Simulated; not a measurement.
# Sn4Cd4S15Li8, a composed functional: a self-consistent calculation at fixed positions

Program: an electronic-structure code (development build), plane waves with its own PAW datasets. The cell is a crystal's, with a point defect. It was generated, and needn't be a real material.

## Input

Lengths are in Å, energies in eV and positions fractional. Keys for the starting density, mixing and convergence are left out.

```yaml
crystal:
  lattice:
    - [8.076733, 0.053825, -0.008103]
    - [0.047146, 7.084897, -0.018324]
    - [-0.013217, -0.034125, 13.124296]
  atoms:
    - { symbol: Sn, position: [0.500513, 0.16881, 0.414945] }
    - { symbol: Sn, position: [0.477427, 0.160775, 0.89261] }
    - { symbol: Sn, position: [0.995318, 0.815642, 0.157537] }
    - { symbol: Sn, position: [0.017115, 0.837824, 0.657994] }
    - { symbol: Cd, position: [0.485321, 0.834666, 0.141636] }
    - { symbol: Cd, position: [0.508655, 0.836127, 0.649826] }
    - { symbol: Cd, position: [0.993612, 0.156788, 0.398044] }
    - { symbol: Cd, position: [0.004307, 0.151285, 0.888411] }
    - { symbol: S, position: [0.522037, 0.185699, 0.079365] }
    - { symbol: S, position: [0.486958, 0.206071, 0.591317] }
    - { symbol: S, position: [0.989803, 0.816699, 0.353043] }
    - { symbol: S, position: [0.982856, 0.824053, 0.831238] }
    - { symbol: S, position: [0.507811, 0.831952, 0.346304] }
    - { symbol: S, position: [0.516626, 0.860904, 0.83874] }
    - { symbol: S, position: [0.990869, 0.145196, 0.106652] }
    - { symbol: S, position: [0.987173, 0.15764, 0.590019] }
    - { symbol: S, position: [0.256336, 0.326279, 0.336333] }
    - { symbol: S, position: [0.218017, 0.676114, 0.100724] }
    - { symbol: S, position: [0.255629, 0.641408, 0.592702] }
    - { symbol: S, position: [0.754398, 0.364552, 0.341765] }
    - { symbol: S, position: [0.727737, 0.311556, 0.850244] }
    - { symbol: S, position: [0.755602, 0.662523, 0.096554] }
    - { symbol: S, position: [0.741633, 0.661456, 0.594862] }
    - { symbol: Li, position: [0.240447, 0.316543, 0.150276] }
    - { symbol: Li, position: [0.261132, 0.329484, 0.663975] }
    - { symbol: Li, position: [0.243157, 0.654354, 0.400472] }
    - { symbol: Li, position: [0.226365, 0.658296, 0.907865] }
    - { symbol: Li, position: [0.76602, 0.344431, 0.154765] }
    - { symbol: Li, position: [0.769479, 0.361787, 0.653692] }
    - { symbol: Li, position: [0.750317, 0.673771, 0.405414] }
    - { symbol: Li, position: [0.734091, 0.643562, 0.906278] }
kpoints:
  mp_grid: { grid: [3, 3, 2], shift: [0.5, 0.0, 0.5] }
magnetization:
  spin_polarized: false
scf:
  occupations: { method: fermi_dirac }
  lower_state_search: "off"
hamiltonian:
  pseudopotentials: { kind: paw }
  xc:
    exchange: { pbe: { weight: 1.0, kappa: 0.564, mu: 0.1871 } }
    correlation: pbe
total_charge: -2
basis:
  ecutwfc: 420
```

## Result

- Free energy: -71903.1418 eV per cell, -2319.4562 eV per atom (its zero depends on the PAW datasets)
- Energy extrapolated to zero smearing: -71903.0225 eV per cell
- Valence electrons: 252
- k-points at the start of the run: 9
- Spin: not polarised

Electrons near each atom are the smooth valence density's integral over a sphere (radii in Å: Sn 1.40, Cd 1.40, S 1.32, Li 1.40). The spheres may overlap, only waves up to 11 Å⁻¹ are summed, and the values aren't ionic charges.

| Atom | Electrons |
|---|---|
| Sn 1 | 12.30 |
| Sn 2 | 12.47 |
| Sn 3 | 12.55 |
| Sn 4 | 12.36 |
| Cd 5 | 18.71 |
| Cd 6 | 18.83 |
| Cd 7 | 18.81 |
| Cd 8 | 18.72 |
| S 9 | 5.31 |
| S 10 | 5.40 |
| S 11 | 5.35 |
| S 12 | 5.47 |
| S 13 | 5.28 |
| S 14 | 5.49 |
| S 15 | 5.33 |
| S 16 | 5.35 |
| S 17 | 5.34 |
| S 18 | 5.55 |
| S 19 | 5.31 |
| S 20 | 5.29 |
| S 21 | 5.40 |
| S 22 | 5.40 |
| S 23 | 5.38 |
| Li 24 | 2.72 |
| Li 25 | 2.80 |
| Li 26 | 2.77 |
| Li 27 | 2.48 |
| Li 28 | 2.92 |
| Li 29 | 2.84 |
| Li 30 | 3.06 |
| Li 31 | 2.73 |

Long-wave Fourier components of the smooth valence density, as its integral over the cell times exp(-iG·r), in electrons:

| h k l | d, Å | Re | Im |
|---|---|---|---|
| 0 0 1 | 13.124 | -4.71 | -1.87 |
| 1 0 0 | 8.076 | 0.90 | 5.27 |
| 0 1 0 | 7.084 | 53.4 | 5.36 |
| 1 0 -1 | 6.884 | 3.12 | 4.28 |
| 1 0 1 | 6.872 | -3.15 | -2.52 |
| 0 0 2 | 6.562 | -1.09 | -4.25 |
| 0 1 -1 | 6.248 | 3.65 | -2.49 |
| 0 1 1 | 6.221 | 2.49 | 9.83 |
| 1 1 0 | 5.361 | 3.93 | -19.4 |
| 1 -1 0 | 5.291 | -0.92 | 12.0 |
| 1 0 -2 | 5.098 | 3.91 | -23.7 |
| 1 0 2 | 5.088 | -6.09 | 22.1 |
| 1 1 -1 | 4.972 | -0.37 | -2.98 |
| 1 1 1 | 4.954 | 0.84 | -0.12 |

This state isn't known to be the ground state.
